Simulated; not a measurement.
# Sr2MoFeO6, PBE: a self-consistent calculation at fixed positions

Program: an electronic-structure code (development build), plane waves with its own PAW datasets. The cell is strained, with displaced atoms. It was generated, and needn't be a real material.

## Input

Lengths are in Å, energies in eV and positions fractional. Keys for the starting density, mixing and convergence are left out.

```yaml
crystal:
  lattice:
    - [-0.036642, 5.549744, 0.010071]
    - [5.627275, -0.036642, -0.060932]
    - [2.838546, 2.749406, -3.933821]
  atoms:
    - { symbol: Sr, position: [0.769494, 0.208728, 0.480928] }
    - { symbol: Sr, position: [0.278058, 0.782365, 0.479392] }
    - { symbol: Mo, position: [0.441472, 0.461628, 0.055083] }
    - { symbol: Fe, position: [0.036979, 0.042016, 0.96291] }
    - { symbol: O, position: [0.228148, 0.268027, 0.516881] }
    - { symbol: O, position: [0.812395, 0.796006, 0.380169] }
    - { symbol: O, position: [0.211819, 0.249478, 0.049987] }
    - { symbol: O, position: [0.243646, 0.738392, 0.014242] }
    - { symbol: O, position: [0.738874, 0.742176, 0.995262] }
    - { symbol: O, position: [0.774367, 0.338021, 0.962993] }
kpoints:
  mp_grid: { grid: [4, 4, 5], shift: [0.0, 0.0, 0.5] }
magnetization:
  spin_polarized: false
scf:
  occupations: { method: fermi_dirac }
  lower_state_search: "off"
hamiltonian:
  pseudopotentials: { kind: paw }
  xc: pbe
basis:
  ecutwfc: 420
```

## Result

- Free energy: -19933.2899 eV per cell, -1993.3290 eV per atom (its zero depends on the PAW datasets)
- Energy extrapolated to zero smearing: -19933.2140 eV per cell
- Valence electrons: 86
- k-points at the start of the run: 42
- Spin: not polarised

Electrons near each atom are the smooth valence density's integral over a sphere (radii in Å: Sr 1.40, Mo 1.40, Fe 1.40, O 0.95). The spheres may overlap, only waves up to 11 Å⁻¹ are summed, and the values aren't ionic charges.

| Atom | Electrons |
|---|---|
| Sr 1 | 8.14 |
| Sr 2 | 8.05 |
| Mo 3 | 14.07 |
| Fe 4 | 17.41 |
| O 5 | 5.86 |
| O 6 | 5.76 |
| O 7 | 5.90 |
| O 8 | 5.72 |
| O 9 | 5.65 |
| O 10 | 5.70 |

Long-wave Fourier components of the smooth valence density, as the integral over the cell of the density times exp(-iG·r), in electrons:

| h k l | d, Å | Re | Im |
|---|---|---|---|
| 0 1 1 | 4.614 | 0.06 | 1.23 |
| 1 0 0 | 4.532 | 7.89 | -6.77 |
| 0 1 0 | 4.519 | 3.59 | -5.09 |
| 1 0 1 | 4.517 | 3.58 | 0.14 |
| 1 -1 0 | 3.977 | 20.9 | 3.97 |
| 1 1 1 | 3.925 | 19.4 | -3.63 |
| 0 0 1 | 3.908 | 20.6 | -5.48 |
| 0 2 1 | 2.813 | 17.9 | 2.33 |
| 1 -1 -1 | 2.813 | 17.5 | 1.63 |
| 1 1 2 | 2.787 | 19.2 | -2.70 |
| 2 0 1 | 2.775 | 16.7 | -1.81 |
| 1 -1 1 | 2.763 | 18.6 | -4.44 |
| 1 1 0 | 2.752 | 14.6 | -3.34 |
| 1 -2 -1 | 2.415 | 11.0 | -1.41 |

This state isn't known to be the ground state. Spin polarisation was switched off, and a magnetic state may lie much lower.
